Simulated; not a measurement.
# AuSe, r2SCAN with spin-orbit coupling: a self-consistent calculation at fixed positions

Program: an electronic-structure code (development build), plane waves with its own PAW datasets. The cell is a known structure type with other elements put in, then strained and with its atoms displaced. It was generated, and needn't be a real material.

## Input

Lengths are in Å, energies in eV and positions fractional. Keys for the starting density, mixing and convergence are left out.

```yaml
crystal:
  lattice:
    - [-0.012796, 2.736264, 2.765544]
    - [2.7491, -0.026479, 2.779227]
    - [2.698676, 2.699524, 0.023945]
  atoms:
    - { symbol: Au, position: [0.017839, 0.998782, 0.993326] }
    - { symbol: Se, position: [0.50189, 0.49835, 0.49797] }
kpoints:
  mp_grid: { grid: [6, 6, 6], shift: [0.5, 0.0, 0.0] }
magnetization:
  noncollinear: true
  spin_orbit: true
scf:
  occupations: { method: fermi_dirac }
hamiltonian:
  pseudopotentials: { kind: paw_fr }
  xc: r2scan
basis:
  ecutwfc: 500
```

## Result

- Free energy: -18613.2454 eV per cell, -9306.6227 eV per atom (its zero depends on the PAW datasets)
- Energy extrapolated to zero smearing: -18613.2281 eV per cell
- Valence electrons: 35
- k-points at the start of the run: 108
- Spin: spinor wavefunctions, with every site's spin moment under 0.01 μB

Electrons near each atom are the smooth valence density's integral over a sphere (radii in Å: Au 1.40, Se 1.40). The spheres may overlap, only waves up to 11 Å⁻¹ are summed, and the values aren't ionic charges.

| Atom | Electrons |
|---|---|
| Au 1 | 17.78 |
| Se 2 | 14.98 |

Long-wave Fourier components of the smooth valence density, as the integral over the cell of the density times exp(-iG·r), in electrons:

| h k l | d, Å | Re | Im |
|---|---|---|---|
| 0 1 0 | 3.199 | 1.07 | -0.02 |
| 1 0 0 | 3.178 | 0.97 | -1.24 |
| 1 1 1 | 3.158 | 1.01 | -0.89 |
| 0 0 1 | 3.122 | 0.99 | 0.37 |
| 1 1 0 | 2.760 | 21.0 | -1.15 |
| 1 0 1 | 2.731 | 20.8 | -0.75 |
| 0 1 1 | 2.729 | 20.8 | 0.77 |
| 1 2 1 | 1.954 | 14.4 | -0.21 |
| 1 -1 0 | 1.953 | 14.3 | -0.98 |
| 2 1 1 | 1.945 | 14.2 | -1.18 |
| 0 1 -1 | 1.937 | 14.2 | -0.25 |
| 1 0 -1 | 1.928 | 14.0 | -1.20 |
| 1 1 2 | 1.908 | 13.9 | 0.04 |
| 1 2 0 | 1.669 | -1.46 | -0.53 |

This state isn't known to be the ground state.
